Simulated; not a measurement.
# Ga14Cs2, a composed functional: a self-consistent calculation at fixed positions

Program: an electronic-structure code (development build), plane waves with its own PAW datasets. The cell is a known structure type with other elements put in, at an estimated volume, with no exact symmetry. It was generated, and needn't be a real material.

## Input

Lengths are in Å, energies in eV and positions fractional. Keys for the starting density, mixing and convergence are left out.

```yaml
crystal:
  lattice:
    - [6.6501293, -0.02990032, -0.01301739]
    - [-3.35095978, 5.82235554, -0.00156848]
    - [-3.35273469, 1.93711021, 9.81654052]
  atoms:
    - { symbol: Ga, position: [0.466462, 0.547202, 0.38098] }
    - { symbol: Ga, position: [0.529413, 0.452701, 0.61872] }
    - { symbol: Ga, position: [0.222652, 0.786429, 0.22874] }
    - { symbol: Ga, position: [0.215258, 0.196848, 0.234039] }
    - { symbol: Ga, position: [0.796153, 0.773813, 0.234541] }
    - { symbol: Ga, position: [0.771143, 0.204474, 0.768372] }
    - { symbol: Ga, position: [0.213224, 0.21916, 0.767484] }
    - { symbol: Ga, position: [0.783236, 0.79763, 0.769806] }
    - { symbol: Ga, position: [0.811007, 0.18919, 0.050336] }
    - { symbol: Ga, position: [0.798706, 0.569088, 0.053856] }
    - { symbol: Ga, position: [0.423921, 0.196914, 0.045787] }
    - { symbol: Ga, position: [0.192469, 0.820448, 0.955949] }
    - { symbol: Ga, position: [0.557875, 0.799464, 0.946335] }
    - { symbol: Ga, position: [0.186436, 0.410472, 0.953941] }
    - { symbol: Cs, position: [0.806836, 0.195481, 0.414584] }
    - { symbol: Cs, position: [0.199256, 0.80503, 0.597583] }
kpoints:
  mp_grid: { grid: [3, 3, 2], shift: [0.5, 0.0, 0.5] }
magnetization:
  spin_polarized: false
scf:
  occupations: { method: fermi_dirac }
  lower_state_search: "off"
hamiltonian:
  pseudopotentials: { kind: paw }
  xc: { exchange: { b88: 0.36, rpw86: 0.64 }, correlation: vwn5 }
basis:
  ecutwfc: 420
```

## Result

- Free energy: -65328.8867 eV per cell, -4083.0554 eV per atom (its zero depends on the PAW datasets)
- Energy extrapolated to zero smearing: -65328.8297 eV per cell
- Valence electrons: 200
- k-points at the start of the run: 9
- Spin: not polarised

Electrons near each atom are the smooth valence density's integral over a sphere (radii in Å: Ga 1.40, Cs 1.40). The spheres may overlap, only waves up to 11 Å⁻¹ are summed, and the values aren't ionic charges.

| Atom | Electrons |
|---|---|
| Ga 1 | 12.06 |
| Ga 2 | 12.08 |
| Ga 3 | 11.97 |
| Ga 4 | 11.96 |
| Ga 5 | 11.99 |
| Ga 6 | 11.96 |
| Ga 7 | 11.98 |
| Ga 8 | 11.96 |
| Ga 9 | 12.16 |
| Ga 10 | 12.21 |
| Ga 11 | 12.30 |
| Ga 12 | 12.19 |
| Ga 13 | 12.22 |
| Ga 14 | 12.21 |
| Cs 15 | 6.74 |
| Cs 16 | 6.75 |

Long-wave Fourier components of the smooth valence density, as its integral over the cell times exp(-iG·r), in electrons:

| h k l | d, Å | Re | Im |
|---|---|---|---|
| 0 0 1 | 9.813 | 48.1 | 0.01 |
| 0 1 0 | 5.700 | -4.53 | -1.13 |
| 1 -1 -1 | 5.686 | -3.58 | -1.02 |
| 1 0 0 | 5.637 | -8.83 | -1.37 |
| 0 1 1 | 5.397 | 22.7 | 0.77 |
| 1 -1 0 | 5.387 | 24.6 | -1.11 |
| 1 0 -1 | 5.364 | 19.7 | 0.69 |
| 0 0 2 | 4.906 | -4.49 | -0.66 |
| 0 1 -1 | 4.565 | -0.66 | -2.50 |
| 1 -1 -2 | 4.557 | 2.88 | -0.56 |
| 1 0 1 | 4.520 | 0.55 | -3.06 |
| 0 1 2 | 4.129 | -27.6 | -0.95 |
| 1 -1 1 | 4.125 | -25.5 | -0.81 |
| 1 0 -2 | 4.123 | -24.4 | -0.11 |

This state isn't known to be the ground state.
